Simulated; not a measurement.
# Au4GeSn3Ca4, r2SCAN: a self-consistent calculation at fixed positions

Program: an electronic-structure code (development build), plane waves with its own PAW datasets. The cell is a crystal's, with a point defect. It was generated, and needn't be a real material.

## Input

Lengths are in Å, energies in eV and positions fractional. Keys for the starting density, mixing and convergence are left out.

```yaml
crystal:
  lattice:
    - [-2.148519, 3.432697, 3.716613]
    - [6.527906, 3.42484, 3.771482]
    - [2.142325, 3.48559, -3.768496]
  atoms:
    - { symbol: Au, position: [0.555466, 0.360026, 0.536893] }
    - { symbol: Au, position: [0.060496, 0.847398, 0.52438] }
    - { symbol: Au, position: [0.129538, 0.341628, 0.103658] }
    - { symbol: Au, position: [0.598173, 0.852671, 0.065859] }
    - { symbol: Ge, position: [0.299, 0.016245, 0.289334] }
    - { symbol: Sn, position: [0.832025, 0.526511, 0.283303] }
    - { symbol: Sn, position: [0.709192, 0.996125, 0.714065] }
    - { symbol: Sn, position: [0.18204, 0.537762, 0.664835] }
    - { symbol: Ca, position: [0.175933, 0.169396, 0.652792] }
    - { symbol: Ca, position: [0.651722, 0.662791, 0.683564] }
    - { symbol: Ca, position: [0.690954, 0.195695, 0.113932] }
    - { symbol: Ca, position: [0.183173, 0.659776, 0.123302] }
kpoints:
  mp_grid: { grid: [4, 3, 4], shift: [0.0, 0.0, 0.0] }
magnetization:
  spin_polarized: false
scf:
  occupations: { method: tetrahedron }
  lower_state_search: "off"
hamiltonian:
  pseudopotentials: { kind: paw }
  xc: r2scan
basis:
  ecutwfc: 500
```

## Result

- Free energy: -82362.4494 eV per cell, -6863.5375 eV per atom (its zero depends on the PAW datasets)
- Valence electrons: 172
- k-points at the start of the run: 26
- Spin: not polarised

Electrons near each atom are the smooth valence density's integral over a sphere (radii in Å: Au 1.40, Ge 1.40, Sn 1.40, Ca 1.40). The spheres may overlap, only waves up to 11 Å⁻¹ are summed, and the values aren't ionic charges.

| Atom | Electrons |
|---|---|
| Au 1 | 18.18 |
| Au 2 | 18.32 |
| Au 3 | 18.27 |
| Au 4 | 18.35 |
| Ge 5 | 13.32 |
| Sn 6 | 12.91 |
| Sn 7 | 12.84 |
| Sn 8 | 12.99 |
| Ca 9 | 8.71 |
| Ca 10 | 8.74 |
| Ca 11 | 8.60 |
| Ca 12 | 8.79 |

Long-wave Fourier components of the smooth valence density, as its integral over the cell times exp(-iG·r), in electrons:

| h k l | d, Å | Re | Im |
|---|---|---|---|
| 0 1 0 | 7.554 | -1.37 | 3.14 |
| 0 0 1 | 5.127 | -13.9 | -8.99 |
| 0 1 1 | 5.092 | -1.16 | 0.91 |
| 1 0 0 | 5.061 | 0.82 | -4.37 |
| 1 1 0 | 5.051 | -18.3 | 9.11 |
| 1 0 -1 | 4.314 | 2.22 | 9.34 |
| 0 2 0 | 3.777 | 6.82 | 21.5 |
| 1 1 -1 | 3.756 | -9.13 | -22.9 |
| 1 -1 -1 | 3.736 | -1.08 | 30.0 |
| 0 1 -1 | 3.712 | 7.13 | -1.96 |
| 1 -1 0 | 3.678 | -3.03 | -1.00 |
| 0 2 1 | 3.672 | -5.48 | -1.49 |
| 1 2 0 | 3.666 | -3.33 | -5.22 |
| 1 1 1 | 3.459 | -53.4 | 2.51 |

This state isn't known to be the ground state.
